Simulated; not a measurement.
# CH4, r2SCAN: a self-consistent calculation at fixed positions

Program: an electronic-structure code (development build), plane waves with its own PAW datasets. The system is an isolated atom, molecule or cluster in a periodic box.

## Input

Lengths are in Å, energies in eV and positions fractional. Keys for the starting density, mixing and convergence are left out.

```yaml
crystal:
  lattice:
    - [9.507875, 0.0, 0.0]
    - [0.0, 9.305827, 0.0]
    - [0.0, 0.0, 9.433184]
  atoms:
    - { symbol: C, position: [0.508017842, 0.534527261, 0.475662459] }
    - { symbol: H, position: [0.590260656, 0.581364415, 0.41298362] }
    - { symbol: H, position: [0.511535768, 0.418635585, 0.459327552] }
    - { symbol: H, position: [0.522852422, 0.555272735, 0.58701638] }
    - { symbol: H, position: [0.409739344, 0.576357616, 0.443700834] }
kpoints:
  mp_grid: { grid: [1, 1, 1], shift: [0.0, 0.0, 0.0] }
magnetization:
  spin_polarized: false
scf:
  occupations: { method: cold, width: 0.1767 }
  lower_state_search: "off"
hamiltonian:
  pseudopotentials: { kind: paw }
  xc: r2scan
basis:
  ecutwfc: 500
```

## Result

- Free energy: -316.6678 eV per cell, -63.3336 eV per atom (its zero depends on the PAW datasets)
- Energy extrapolated to zero smearing: -316.6678 eV per cell
- Valence electrons: 8
- k-points at the start of the run: 1
- Spin: not polarised

Electrons near each atom are the smooth valence density's integral over a sphere (radii in Å: C 1.06, H 0.66). The spheres may overlap, only waves up to 11 Å⁻¹ are summed, and the values aren't ionic charges.

| Atom | Electrons |
|---|---|
| C 1 | 4.68 |
| H 2 | 0.90 |
| H 3 | 0.88 |
| H 4 | 0.89 |
| H 5 | 0.92 |

Long-wave Fourier components of the smooth valence density, as its integral over the cell times exp(-iG·r), in electrons:

| h k l | d, Å | Re | Im |
|---|---|---|---|
| 1 0 0 | 9.508 | -7.32 | 0.40 |
| 0 0 1 | 9.433 | -7.22 | -1.15 |
| 0 1 0 | 9.306 | -7.12 | 1.58 |
| 1 0 1 | 6.697 | 6.68 | 0.67 |
| 1 0 -1 | 6.697 | 6.56 | -1.31 |
| 1 1 0 | 6.651 | 6.46 | -1.73 |
| 1 -1 0 | 6.651 | 6.60 | 1.03 |
| 0 1 1 | 6.625 | 6.66 | -0.39 |
| 0 1 -1 | 6.625 | 6.22 | -2.37 |
| 1 1 1 | 5.436 | -6.08 | 0.66 |
| 1 1 -1 | 5.436 | -5.66 | 2.33 |
| 1 -1 1 | 5.436 | -5.84 | -1.80 |
| 1 -1 -1 | 5.436 | -6.08 | -0.05 |
| 2 0 0 | 4.754 | 5.62 | -0.68 |

This state isn't known to be the ground state.
